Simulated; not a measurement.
# Cs2La2Zn2Te6, PBE: a self-consistent calculation at fixed positions

Program: an electronic-structure code (development build), plane waves with its own PAW datasets. The cell is a slab in vacuum. It was generated, and needn't be a real material.

## Input

Lengths are in Å, energies in eV and positions fractional. Keys for the starting density, mixing and convergence are left out.

```yaml
crystal:
  lattice:
    - [4.555022, 0.0, 0.0]
    - [0.368501, -11.690656, 0.0]
    - [0.0, 0.0, 18.67464]
  atoms:
    - { symbol: Cs, position: [0.229597, 0.756433, 0.379957] }
    - { symbol: Cs, position: [0.715322, 0.251196, 0.361732] }
    - { symbol: La, position: [0.182505, 0.003537, 0.16131] }
    - { symbol: La, position: [0.196467, 0.490014, 0.157344] }
    - { symbol: Zn, position: [0.683691, 0.751051, 0.18537] }
    - { symbol: Zn, position: [0.671963, 0.264378, 0.131119] }
    - { symbol: Te, position: [0.71597, 0.93795, 0.273215] }
    - { symbol: Te, position: [0.692393, 0.434608, 0.048484] }
    - { symbol: Te, position: [0.700183, 0.062836, 0.052789] }
    - { symbol: Te, position: [0.709401, 0.574125, 0.272855] }
    - { symbol: Te, position: [0.201909, 0.751516, 0.112782] }
    - { symbol: Te, position: [0.185379, 0.256586, 0.215272] }
kpoints:
  mp_grid: { grid: [4, 2, 1], shift: [0.5, 0.0, 0.0] }
magnetization:
  spin_polarized: false
scf:
  occupations: { method: fermi_dirac }
  lower_state_search: "off"
hamiltonian:
  pseudopotentials: { kind: paw }
  xc: pbe
basis:
  ecutwfc: 420
```

## Result

- Free energy: -72371.0524 eV per cell, -6030.9210 eV per atom (its zero depends on the PAW datasets)
- Energy extrapolated to zero smearing: -72371.0505 eV per cell
- Valence electrons: 160
- k-points at the start of the run: 4
- Spin: not polarised

Electrons near each atom are the smooth valence density's integral over a sphere (radii in Å: Cs 1.40, La 1.40, Zn 1.40, Te 1.40). The spheres may overlap, only waves up to 11 Å⁻¹ are summed, and the values aren't ionic charges.

| Atom | Electrons |
|---|---|
| Cs 1 | 6.69 |
| Cs 2 | 6.69 |
| La 3 | 8.23 |
| La 4 | 8.23 |
| Zn 5 | 11.24 |
| Zn 6 | 11.22 |
| Te 7 | 14.22 |
| Te 8 | 14.20 |
| Te 9 | 14.15 |
| Te 10 | 14.21 |
| Te 11 | 14.23 |
| Te 12 | 14.29 |

Long-wave Fourier components of the smooth valence density, as the integral over the cell of the density times exp(-iG·r), in electrons:

| h k l | d, Å | Re | Im |
|---|---|---|---|
| 0 0 1 | 18.675 | 53.5 | -117 |
| 0 1 0 | 11.691 | -0.56 | -0.05 |
| 0 1 1 | 9.909 | 3.57 | -9.33 |
| 0 1 -1 | 9.909 | -5.93 | -9.39 |
| 0 0 2 | 9.337 | -33.9 | -52.1 |
| 0 1 2 | 7.296 | -6.39 | -9.22 |
| 0 1 -2 | 7.296 | 5.33 | -11.3 |
| 0 0 3 | 6.225 | -12.5 | -11.7 |
| 0 2 0 | 5.845 | -8.18 | 3.64 |
| 0 2 1 | 5.578 | 9.91 | 13.9 |
| 0 2 -1 | 5.578 | 5.45 | -9.41 |
| 0 1 3 | 5.495 | -4.75 | -2.49 |
| 0 1 -3 | 5.495 | 5.71 | -2.78 |
| 0 2 2 | 4.955 | 13.0 | 5.93 |

This state isn't known to be the ground state.
